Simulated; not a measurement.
# Yb4Ge8Li3, PBE: a self-consistent calculation at fixed positions

Program: an electronic-structure code (development build), plane waves with its own PAW datasets. The cell is a crystal's, with a point defect. It was generated, and needn't be a real material.

## Input

Lengths are in Å, energies in eV and positions fractional. Keys for the starting density, mixing and convergence are left out.

```yaml
crystal:
  lattice:
    - [7.888412, 0.012671, 0.00296]
    - [0.006197, 3.85521, 0.003854]
    - [0.003924, 0.010448, 10.509673]
  atoms:
    - { symbol: Yb, position: [0.167246, 0.2662, 0.359823] }
    - { symbol: Yb, position: [0.374835, 0.706062, 0.879931] }
    - { symbol: Yb, position: [0.654837, 0.31322, 0.164551] }
    - { symbol: Yb, position: [0.855304, 0.791497, 0.620305] }
    - { symbol: Ge, position: [0.171806, 0.311696, 0.681698] }
    - { symbol: Ge, position: [0.337786, 0.795264, 0.139309] }
    - { symbol: Ge, position: [0.650366, 0.214031, 0.860981] }
    - { symbol: Ge, position: [0.866065, 0.858035, 0.316491] }
    - { symbol: Ge, position: [0.242695, 0.251716, 0.066373] }
    - { symbol: Ge, position: [0.266351, 0.698672, 0.563888] }
    - { symbol: Ge, position: [0.733452, 0.240113, 0.438336] }
    - { symbol: Ge, position: [0.761636, 0.730591, 0.930393] }
    - { symbol: Li, position: [0.494117, 0.261712, 0.620863] }
    - { symbol: Li, position: [0.01, 0.852135, 0.150877] }
    - { symbol: Li, position: [0.000402, 0.269725, 0.854291] }
kpoints:
  mp_grid: { grid: [3, 5, 2], shift: [0.0, 0.5, 0.0] }
magnetization:
  spin_polarized: false
scf:
  occupations: { method: fermi_dirac }
  lower_state_search: "off"
hamiltonian:
  pseudopotentials: { kind: paw }
  xc: pbe
basis:
  ecutwfc: 420
```

## Result

- Free energy: -90156.0310 eV per cell, -6010.4021 eV per atom (its zero depends on the PAW datasets)
- Energy extrapolated to zero smearing: -90155.8049 eV per cell
- Valence electrons: 217
- k-points at the start of the run: 16
- Spin: not polarised

Electrons near each atom are the smooth valence density's integral over a sphere (radii in Å: Yb 1.40, Ge 1.40, Li 1.40). The spheres may overlap, only waves up to 11 Å⁻¹ are summed, and the values aren't ionic charges.

| Atom | Electrons |
|---|---|
| Yb 1 | 22.02 |
| Yb 2 | 22.11 |
| Yb 3 | 22.02 |
| Yb 4 | 22.02 |
| Ge 5 | 13.33 |
| Ge 6 | 13.50 |
| Ge 7 | 13.34 |
| Ge 8 | 13.25 |
| Ge 9 | 13.47 |
| Ge 10 | 13.29 |
| Ge 11 | 13.13 |
| Ge 12 | 13.27 |
| Li 13 | 2.78 |
| Li 14 | 3.23 |
| Li 15 | 2.86 |

Long-wave Fourier components of the smooth valence density, as its integral over the cell times exp(-iG·r), in electrons:

| h k l | d, Å | Re | Im |
|---|---|---|---|
| 0 0 1 | 10.510 | 4.30 | -3.77 |
| 1 0 0 | 7.888 | -1.60 | -1.76 |
| 1 0 1 | 6.311 | -38.5 | -5.99 |
| 1 0 -1 | 6.307 | -41.5 | 1.52 |
| 0 0 2 | 5.255 | 0.17 | -0.27 |
| 1 0 2 | 4.375 | -12.1 | -6.74 |
| 1 0 -2 | 4.372 | 1.17 | -0.36 |
| 2 0 0 | 3.944 | -74.0 | 5.00 |
| 0 1 0 | 3.855 | -4.46 | -4.64 |
| 2 0 1 | 3.694 | -17.1 | 8.80 |
| 2 0 -1 | 3.692 | 25.8 | -6.66 |
| 0 1 1 | 3.622 | -36.9 | -1.43 |
| 0 1 -1 | 3.617 | 26.6 | 11.6 |
| 0 0 3 | 3.503 | -4.76 | 20.7 |

This state isn't known to be the ground state.
